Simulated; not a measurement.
# Fe4Li6, a composed functional +U: a self-consistent calculation at fixed positions

Program: an electronic-structure code (development build), plane waves with its own PAW datasets. The cell is a known structure type with other elements put in, at an estimated volume. It was generated, and needn't be a real material.

## Input

Lengths are in Å, energies in eV and positions fractional. Keys for the starting density, mixing and convergence are left out.

```yaml
crystal:
  lattice:
    - [5.39006926, 0.0, 0.0]
    - [-2.69503513, 4.66793835, 0.0]
    - [-2.69503513, 1.55597612, 4.8923018]
  atoms:
    - { symbol: Fe, position: [0.3552, 0.6448, 0.0656] }
    - { symbol: Fe, position: [0.1448, 0.8552, 0.4344] }
    - { symbol: Fe, position: [0.6448, 0.3552, 0.9344] }
    - { symbol: Fe, position: [0.8552, 0.1448, 0.5656] }
    - { symbol: Li, position: [0.5608, 0.75, 0.75] }
    - { symbol: Li, position: [0.25, 0.0608, 0.75] }
    - { symbol: Li, position: [0.9392, 0.4392, 0.75] }
    - { symbol: Li, position: [0.4392, 0.25, 0.25] }
    - { symbol: Li, position: [0.75, 0.9392, 0.25] }
    - { symbol: Li, position: [0.0608, 0.5608, 0.25] }
kpoints:
  mp_grid: { grid: [4, 4, 4], shift: [0.0, 0.0, 0.0] }
magnetization:
  spin_polarized: false
scf:
  occupations: { method: fermi_dirac }
  lower_state_search: "off"
hamiltonian:
  pseudopotentials: { kind: paw }
  xc: { exchange: { pbe: 0.11, b88: 0.89 }, correlation: pbesol }
  hubbard:
    projectors: all-electron-ortho-atomic
    sites: [{ species: Fe, l: d, u_eff: 1.96 }]
basis:
  ecutwfc: 420
```

## Result

- Free energy: -19175.8094 eV per cell, -1917.5809 eV per atom (its zero depends on the PAW datasets)
- Energy extrapolated to zero smearing: -19175.5886 eV per cell
- Valence electrons: 82
- k-points at the start of the run: 13
- Spin: not polarised

Electrons near each atom are the smooth valence density's integral over a sphere (radii in Å: Fe 1.40, Li 1.40). The spheres may overlap, only waves up to 11 Å⁻¹ are summed, and the values aren't ionic charges.

| Atom | Electrons |
|---|---|
| Fe 1 | 15.51 |
| Fe 2 | 15.51 |
| Fe 3 | 15.51 |
| Fe 4 | 15.51 |
| Li 5 | 3.76 |
| Li 6 | 3.76 |
| Li 7 | 3.76 |
| Li 8 | 3.76 |
| Li 9 | 3.76 |
| Li 10 | 3.76 |

Eigenvalues of the Hubbard occupation matrices (for one spin):

- Fe 1 3d: 0.59 0.59 0.60 0.96 0.96
- Fe 2 3d: 0.59 0.59 0.60 0.96 0.96
- Fe 3 3d: 0.59 0.59 0.60 0.96 0.96
- Fe 4 3d: 0.59 0.59 0.60 0.96 0.96

Long-wave Fourier components of the smooth valence density, as its integral over the cell times exp(-iG·r), in electrons:

| h k l | d, Å | Re | Im |
|---|---|---|---|
| 1 0 -1 | 3.939 | -14.1 | 0.00 |
| 1 -1 0 | 3.939 | -14.1 | 0.00 |
| 0 1 1 | 3.939 | -14.1 | 0.00 |
| 0 1 -1 | 2.885 | -38.4 | 0.00 |
| 1 0 1 | 2.885 | -38.4 | 0.00 |
| 1 -1 -2 | 2.885 | -38.4 | 0.00 |
| 1 1 0 | 2.695 | 37.8 | 0.00 |
| 1 -2 -1 | 2.695 | 37.8 | 0.00 |
| 2 -1 -1 | 2.695 | 37.8 | 0.00 |
| 0 0 2 | 2.446 | 17.4 | 0.00 |
| 1 1 1 | 2.361 | 8.25 | 0.00 |
| 1 1 -1 | 2.361 | -8.25 | 0.00 |
| 1 -2 0 | 2.361 | 8.25 | 0.00 |
| 1 -2 -2 | 2.361 | -8.25 | 0.00 |

This state isn't known to be the ground state.
